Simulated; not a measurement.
# KRh2Cr2, PBE: a self-consistent calculation at fixed positions

Program: an electronic-structure code (development build), plane waves with its own PAW datasets. The cell is disordered. It was generated, and needn't be a real material.

## Input

Lengths are in Å, energies in eV and positions fractional. Keys for the starting density, mixing and convergence are left out.

```yaml
crystal:
  lattice:
    - [5.10781, 0.170273, -0.373962]
    - [-0.733493, 4.160459, -0.408116]
    - [-0.184354, -0.673219, 4.416299]
  atoms:
    - { symbol: K, position: [0.732445, 0.080093, 0.058887] }
    - { symbol: Rh, position: [0.254459, 0.343401, 0.043554] }
    - { symbol: Rh, position: [0.372983, 0.87747, 0.436646] }
    - { symbol: Cr, position: [0.907588, 0.716619, 0.476702] }
    - { symbol: Cr, position: [0.535297, 0.45354, 0.661426] }
kpoints:
  mp_grid: { grid: [4, 5, 4], shift: [0.0, 0.5, 0.5] }
magnetization:
  spin_polarized: false
scf:
  occupations: { method: fermi_dirac }
  lower_state_search: "off"
hamiltonian:
  pseudopotentials: { kind: paw }
  xc: pbe
basis:
  ecutwfc: 420
```

## Result

- Free energy: -21091.4996 eV per cell, -4218.2999 eV per atom (its zero depends on the PAW datasets)
- Energy extrapolated to zero smearing: -21091.3448 eV per cell
- Valence electrons: 71
- k-points at the start of the run: 40
- Spin: not polarised

Electrons near each atom are the smooth valence density's integral over a sphere (radii in Å: K 1.40, Rh 1.40, Cr 1.40). The spheres may overlap, only waves up to 11 Å⁻¹ are summed, and the values aren't ionic charges.

| Atom | Electrons |
|---|---|
| K 1 | 8.20 |
| Rh 2 | 16.15 |
| Rh 3 | 16.40 |
| Cr 4 | 13.12 |
| Cr 5 | 13.51 |

Long-wave Fourier components of the smooth valence density, as its integral over the cell times exp(-iG·r), in electrons:

| h k l | d, Å | Re | Im |
|---|---|---|---|
| 1 0 0 | 5.018 | -12.8 | -8.37 |
| 0 0 1 | 4.293 | -10.5 | -3.19 |
| 0 1 0 | 4.067 | -5.23 | 2.77 |
| 1 0 -1 | 3.545 | 9.35 | 0.96 |
| 1 -1 0 | 3.453 | 7.45 | -3.91 |
| 0 1 -1 | 3.420 | -5.68 | -16.6 |
| 1 0 1 | 3.037 | -1.89 | -10.5 |
| 1 1 0 | 2.930 | -4.08 | 7.24 |
| 1 -1 1 | 2.848 | 13.0 | 28.5 |
| 1 1 -1 | 2.805 | -4.32 | 2.56 |
| 0 1 1 | 2.636 | 1.28 | -31.8 |
| 1 -1 -1 | 2.557 | 2.00 | 9.98 |
| 2 0 0 | 2.509 | -2.60 | 12.6 |
| 2 0 -1 | 2.329 | -24.5 | -22.0 |

This state isn't known to be the ground state.
